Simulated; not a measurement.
# ZrB12, BLYP: a self-consistent calculation at fixed positions

Program: an electronic-structure code (development build), plane waves with its own PAW datasets. The cell is strained, with displaced atoms. It was generated, and needn't be a real material.

## Input

Lengths are in Å, energies in eV and positions fractional. Keys for the starting density, mixing and convergence are left out.

```yaml
crystal:
  lattice:
    - [0.129608, 3.859515, 3.858113]
    - [3.788723, 0.16336, 3.824361]
    - [3.76266, 3.799701, 0.189422]
  atoms:
    - { symbol: Zr, position: [0.013862, 0.004808, 0.999463] }
    - { symbol: B, position: [0.841317, 0.461883, 0.476869] }
    - { symbol: B, position: [0.890623, 0.510954, 0.127777] }
    - { symbol: B, position: [0.458594, 0.831354, 0.161563] }
    - { symbol: B, position: [0.500504, 0.85314, 0.503224] }
    - { symbol: B, position: [0.151543, 0.457937, 0.513684] }
    - { symbol: B, position: [0.451346, 0.180963, 0.526304] }
    - { symbol: B, position: [0.520291, 0.134814, 0.863659] }
    - { symbol: B, position: [0.172697, 0.480675, 0.840323] }
    - { symbol: B, position: [0.167241, 0.867527, 0.518062] }
    - { symbol: B, position: [0.473885, 0.494309, 0.862946] }
    - { symbol: B, position: [0.489166, 0.46463, 0.185442] }
    - { symbol: B, position: [0.815038, 0.180252, 0.470433] }
kpoints:
  mp_grid: { grid: [4, 4, 4], shift: [0.0, 0.5, 0.0] }
magnetization:
  spin_polarized: false
scf:
  occupations: { method: fermi_dirac, width: 0.0365 }
  lower_state_search: "off"
hamiltonian:
  pseudopotentials: { kind: paw }
  xc: blyp
basis:
  ecutwfc: 420
```

## Result

- Free energy: -6070.0512 eV per cell, -466.9270 eV per atom (its zero depends on the PAW datasets)
- Energy extrapolated to zero smearing: -6070.0461 eV per cell
- Valence electrons: 48
- k-points at the start of the run: 32
- Spin: not polarised

Electrons near each atom are the smooth valence density's integral over a sphere (radii in Å: Zr 1.40, B 1.15). The spheres may overlap, only waves up to 11 Å⁻¹ are summed, and the values aren't ionic charges.

| Atom | Electrons |
|---|---|
| Zr 1 | 10.04 |
| B 2 | 3.51 |
| B 3 | 3.58 |
| B 4 | 3.42 |
| B 5 | 3.26 |
| B 6 | 3.49 |
| B 7 | 3.85 |
| B 8 | 3.46 |
| B 9 | 3.69 |
| B 10 | 3.29 |
| B 11 | 3.36 |
| B 12 | 3.51 |
| B 13 | 3.53 |

Long-wave Fourier components of the smooth valence density, as its integral over the cell times exp(-iG·r), in electrons:

| h k l | d, Å | Re | Im |
|---|---|---|---|
| 1 1 1 | 4.498 | 2.64 | -0.14 |
| 1 0 0 | 4.295 | 2.67 | -2.50 |
| 0 1 0 | 4.245 | 2.68 | -2.24 |
| 0 0 1 | 4.205 | 2.98 | -0.10 |
| 1 0 1 | 3.742 | 7.21 | -0.85 |
| 1 1 0 | 3.739 | 5.88 | -0.83 |
| 0 1 1 | 3.708 | 6.04 | 1.38 |
| 2 1 1 | 2.726 | 0.96 | -0.95 |
| 1 2 1 | 2.688 | 1.26 | -1.62 |
| 1 1 2 | 2.668 | 1.08 | -0.70 |
| 1 -1 0 | 2.600 | 1.08 | -0.11 |
| 1 0 -1 | 2.581 | 1.56 | -0.35 |
| 0 1 -1 | 2.571 | 1.58 | 0.34 |
| 2 2 1 | 2.323 | 6.28 | -0.11 |

This state isn't known to be the ground state.
